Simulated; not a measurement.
# ZnAl, a composed functional: a self-consistent calculation at fixed positions

Program: an electronic-structure code (development build), plane waves with its own PAW datasets. The cell is a known structure type with other elements put in, then strained and with its atoms displaced. It was generated, and needn't be a real material.

## Input

Lengths are in Å, energies in eV and positions fractional. Keys for the starting density, mixing and convergence are left out.

```yaml
crystal:
  lattice:
    - [3.10183, 0.017146, -0.014975]
    - [0.017146, 3.10627, 0.003165]
    - [-0.014975, 0.003165, 3.189415]
  atoms:
    - { symbol: Zn, position: [0.011153, 0.943722, 0.939323] }
    - { symbol: Al, position: [0.525403, 0.465512, 0.465515] }
kpoints:
  mp_grid: { grid: [4, 4, 4], shift: [0, 0, 0] }
magnetization:
  spin_polarized: false
scf:
  occupations: { method: fermi_dirac }
hamiltonian:
  pseudopotentials: { kind: paw }
  xc: { exchange: pbesol, correlation: pbesol, exx: { coeff: 0.245 } }
basis:
  ecutwfc: 420
```

## Result

The hybrid ran on the mesh above. Its free energy and density were then corrected to a 6×6×6 mesh, by adding the change that a PBEsol run showed between the two meshes.

- Free energy: -3819.9700 eV per cell, -1909.9850 eV per atom (its zero depends on the PAW datasets)
- Valence electrons: 15
- k-points at the start of the run: 36
- Spin: not polarised

Electrons near each atom are the smooth valence density's integral over a sphere (radii in Å: Zn 1.40, Al 1.40). The spheres may overlap, only waves up to 11 Å⁻¹ are summed, and the values aren't ionic charges.

| Atom | Electrons |
|---|---|
| Zn 1 | 11.48 |
| Al 2 | 2.04 |

Long-wave Fourier components of the smooth valence density, as its integral over the cell times exp(-iG·r), in electrons:

| h k l | d, Å | Re | Im |
|---|---|---|---|
| 0 0 1 | 3.189 | 7.51 | 3.13 |
| 0 1 0 | 3.106 | 7.54 | 2.87 |
| 1 0 0 | 3.102 | 8.06 | -0.51 |
| 1 0 -1 | 2.234 | 6.21 | -3.01 |
| 0 1 1 | 2.228 | 5.08 | 4.63 |
| 0 1 -1 | 2.223 | 6.86 | -0.19 |
| 1 0 1 | 2.213 | 6.50 | 2.11 |
| 1 1 0 | 2.207 | 6.53 | 1.92 |
| 1 -1 0 | 2.183 | 6.16 | -2.78 |
| 1 1 -1 | 1.819 | 6.00 | -0.60 |
| 1 1 1 | 1.810 | 4.75 | 3.65 |
| 1 -1 -1 | 1.808 | 4.18 | -4.30 |
| 1 -1 1 | 1.794 | 5.95 | -0.27 |
| 0 0 2 | 1.595 | 3.65 | 3.53 |

This state isn't known to be the ground state.
